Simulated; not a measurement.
# Sm2Se2, r2SCAN: a self-consistent calculation at fixed positions

Program: an electronic-structure code (development build), plane waves with its own PAW datasets. The cell is a known structure type with other elements put in, at an estimated volume. It was generated, and needn't be a real material.

## Input

Lengths are in Å, energies in eV and positions fractional. Keys for the starting density, mixing and convergence are left out.

```yaml
crystal:
  lattice:
    - [0.0, 6.53937, 6.53937]
    - [3.269685, 0.0, 3.269685]
    - [3.269685, 3.269685, 0.0]
  atoms:
    - { symbol: Sm, position: [0.0, 0.0, 0.0], spin: 5.0 }
    - { symbol: Sm, position: [0.5, 0.0, 0.0], spin: 5.0 }
    - { symbol: Se, position: [0.125, 0.25, 0.25] }
    - { symbol: Se, position: [0.625, 0.25, 0.25] }
kpoints:
  mp_grid: { grid: [3, 5, 5], shift: [0.5, 0.0, 0.0] }
magnetization:
  spin_polarized: true
scf:
  occupations: { method: fermi_dirac }
hamiltonian:
  pseudopotentials: { kind: paw }
  xc: r2scan
basis:
  ecutwfc: 500
```

## Result

- Free energy: -27480.3003 eV per cell, -6870.0751 eV per atom (its zero depends on the PAW datasets)
- Energy extrapolated to zero smearing: -27480.2370 eV per cell
- Valence electrons: 64
- k-points at the start of the run: 24
- Spin: collinear
- Total spin moment of the cell: about 12.0 μB

Electrons near each atom are the smooth valence density's integral over a sphere (radii in Å: Sm 1.40, Se 1.40). The spheres may overlap, only waves up to 11 Å⁻¹ are summed, and the values aren't ionic charges. The spin moments are the program's own, from other spheres that don't overlap.

| Atom | Electrons | Spin moment, μB |
|---|---|---|
| Sm 1 | 13.80 | 5.69 |
| Sm 2 | 13.80 | 5.69 |
| Se 3 | 15.25 | -0.06 |
| Se 4 | 15.25 | -0.06 |

Long-wave Fourier components of the smooth valence density, as the integral over the cell of the density times exp(-iG·r), in electrons:

| h k l | d, Å | Re | Im |
|---|---|---|---|
| 0 0 1 | 3.776 | 21.1 | -25.1 |
| 0 1 0 | 3.776 | 21.1 | -25.1 |
| 2 0 0 | 3.776 | 21.1 | -25.1 |
| 2 1 1 | 3.776 | 21.1 | 25.1 |
| 0 1 1 | 3.270 | -4.15 | -0.01 |
| 2 0 1 | 3.270 | -4.15 | 0.01 |
| 2 1 0 | 3.270 | -4.15 | 0.01 |
| 2 2 1 | 2.312 | 31.0 | 0.00 |
| 4 1 1 | 2.312 | 31.0 | 0.01 |
| 0 1 -1 | 2.312 | 31.0 | 0.00 |
| 2 0 -1 | 2.312 | 31.0 | 0.01 |
| 2 1 2 | 2.312 | 31.0 | 0.00 |
| 2 -1 0 | 2.312 | 31.0 | 0.01 |
| 0 1 2 | 1.972 | 10.2 | 15.2 |

This state isn't known to be the ground state. An open f shell has many self-consistent states, and a run often ends in a higher one.
